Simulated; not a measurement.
# GdS2Rb, r2SCAN +U with spin-orbit coupling: a self-consistent calculation at fixed positions

Program: an electronic-structure code (development build), plane waves with its own PAW datasets. The cell matches entry 4030796 of the Crystallography Open Database, at 1.032 times its volume per atom.

## Input

Lengths are in Å, energies in eV and positions fractional. Keys for the starting density, mixing and convergence are left out.

```yaml
crystal:
  lattice:
    - [2.076812, -3.59714, 0.0]
    - [-2.076812, 1.199043, 7.714353]
    - [-2.076812, -3.59714, 0.0]
  atoms:
    - { symbol: Gd, position: [0.0, 0.5, 0.5] }
    - { symbol: S, position: [0.464, 0.696, 0.768] }
    - { symbol: S, position: [0.536, 0.304, 0.232] }
    - { symbol: Rb, position: [0.0, 0.0, 0.0] }
kpoints:
  mp_grid: { grid: [5, 3, 5], shift: [0.5, 0.5, 0.0] }
magnetization:
  noncollinear: true
  spin_orbit: true
scf:
  occupations: { method: fermi_dirac, width: 0.03 }
hamiltonian:
  pseudopotentials: { kind: paw_fr }
  xc: r2scan
  hubbard:
    projectors: all-electron-ortho-atomic
    sites: [{ species: Gd, l: f, u: 5.04, j: 0.72 }]
basis:
  ecutwfc: 500
```

## Result

- Free energy: -14412.7789 eV per cell, -3603.1947 eV per atom (its zero depends on the PAW datasets)
- Energy extrapolated to zero smearing: -14412.7700 eV per cell
- Valence electrons: 39
- k-points at the start of the run: 38 (the crystal's symmetry wasn't imposed)
- Spin: spinor wavefunctions, with every site's spin moment under 0.01 μB

Electrons near each atom are the smooth valence density's integral over a sphere (radii in Å: Gd 1.40, S 1.32, Rb 1.40). The spheres may overlap, only waves up to 11 Å⁻¹ are summed, and the values aren't ionic charges.

| Atom | Electrons |
|---|---|
| Gd 1 | 15.67 |
| S 2 | 5.36 |
| S 3 | 5.36 |
| Rb 4 | 7.48 |

Eigenvalues of the Hubbard occupation matrices (spin and orbital together):

- Gd 1 4f: 0.00 0.00 0.01 0.01 0.01 0.01 0.65 0.65 1.00 1.00 1.00 1.00 1.00 1.00

Long-wave Fourier components of the smooth valence density, as its integral over the cell times exp(-iG·r), in electrons:

| h k l | d, Å | Re | Im |
|---|---|---|---|
| 0 1 0 | 7.714 | -12.1 | 0.00 |
| 0 2 0 | 3.857 | 11.9 | 0.00 |
| 0 0 1 | 3.554 | -5.97 | 0.00 |
| 1 -1 0 | 3.554 | -5.97 | 0.00 |
| 1 0 1 | 3.554 | -5.97 | 0.00 |
| 0 1 1 | 3.435 | 10.0 | 0.00 |
| 1 0 0 | 3.435 | 10.0 | 0.00 |
| 1 -1 1 | 3.435 | 10.0 | 0.00 |
| 0 1 -1 | 3.055 | 19.9 | 0.00 |
| 1 -2 0 | 3.055 | 19.9 | 0.00 |
| 1 1 1 | 3.055 | 19.9 | 0.00 |
| 0 2 1 | 2.840 | -3.51 | 0.00 |
| 1 1 0 | 2.840 | -3.51 | 0.00 |
| 1 -2 1 | 2.840 | -3.51 | 0.00 |

A later search on this cell and these settings reached a state 2001 meV per atom lower, so the state above isn't the ground state.
